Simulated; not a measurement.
# Cu4N3Ge4, r2SCAN: a self-consistent calculation at fixed positions

Program: an electronic-structure code (development build), plane waves with its own PAW datasets. The cell is a known structure type with other elements put in, then strained and with its atoms displaced. It was generated, and needn't be a real material.

## Input

Lengths are in Å, energies in eV and positions fractional. Keys for the starting density, mixing and convergence are left out.

```yaml
crystal:
  lattice:
    - [0.058596, -0.031572, 3.812058]
    - [0.037843, -6.08431, 0.050368]
    - [6.315456, 3.018545, -1.833897]
  atoms:
    - { symbol: Cu, position: [0.347525, 0.171666, 0.656927] }
    - { symbol: Cu, position: [0.661517, 0.896216, 0.349549] }
    - { symbol: Cu, position: [0.345165, 0.51602, 0.651491] }
    - { symbol: Cu, position: [0.624411, 0.455211, 0.310873] }
    - { symbol: "N", position: [0.06966, 0.148673, 0.27635] }
    - { symbol: "N", position: [0.886256, 0.848363, 0.706727] }
    - { symbol: Ge, position: [0.485602, 0.772166, 0.989905] }
    - { symbol: Ge, position: [0.451776, 0.182199, 0.991872] }
    - { symbol: Ge, position: [0.222631, 0.720255, 0.449674] }
    - { symbol: Ge, position: [0.751561, 0.285281, 0.579051] }
    - { symbol: "N", position: [0.01703, 0.543196, 0.046621] }
kpoints:
  mp_grid: { grid: [5, 3, 3], shift: [0.5, 0.0, 0.5] }
magnetization:
  spin_polarized: false
scf:
  occupations: { method: fermi_dirac }
  lower_state_search: "off"
hamiltonian:
  pseudopotentials: { kind: paw }
  xc: r2scan
basis:
  ecutwfc: 500
```

## Result

- Free energy: -44874.8000 eV per cell, -4079.5273 eV per atom (its zero depends on the PAW datasets)
- Energy extrapolated to zero smearing: -44874.7267 eV per cell
- Valence electrons: 147
- k-points at the start of the run: 23
- Spin: not polarised

Electrons near each atom are the smooth valence density's integral over a sphere (radii in Å: Cu 1.40, N 1.02, Ge 1.40). The spheres may overlap, only waves up to 11 Å⁻¹ are summed, and the values aren't ionic charges.

| Atom | Electrons |
|---|---|
| Cu 1 | 19.38 |
| Cu 2 | 18.81 |
| Cu 3 | 19.43 |
| Cu 4 | 18.83 |
| N 5 | 4.36 |
| N 6 | 4.38 |
| Ge 7 | 12.87 |
| Ge 8 | 12.91 |
| Ge 9 | 13.22 |
| Ge 10 | 13.86 |
| N 11 | 4.37 |

Long-wave Fourier components of the smooth valence density, as its integral over the cell times exp(-iG·r), in electrons:

| h k l | d, Å | Re | Im |
|---|---|---|---|
| 0 0 1 | 6.361 | -32.5 | 0.51 |
| 0 1 0 | 5.514 | -9.24 | -5.58 |
| 0 1 -1 | 5.463 | -8.29 | 5.93 |
| 1 0 0 | 3.681 | -46.1 | -4.94 |
| 1 0 -1 | 3.620 | -30.9 | -0.45 |
| 0 1 1 | 3.499 | 24.5 | 1.51 |
| 0 1 -2 | 3.459 | 33.8 | -2.63 |
| 1 1 -1 | 3.253 | -4.68 | -7.00 |
| 1 -1 0 | 3.206 | 2.40 | -0.28 |
| 0 0 2 | 3.180 | 3.53 | -6.19 |
| 0 2 -1 | 3.042 | -28.4 | 3.31 |
| 1 1 0 | 2.935 | 2.83 | 11.1 |
| 1 -1 1 | 2.885 | 1.79 | -0.18 |
| 1 0 1 | 2.878 | 27.3 | -2.25 |

This state isn't known to be the ground state.
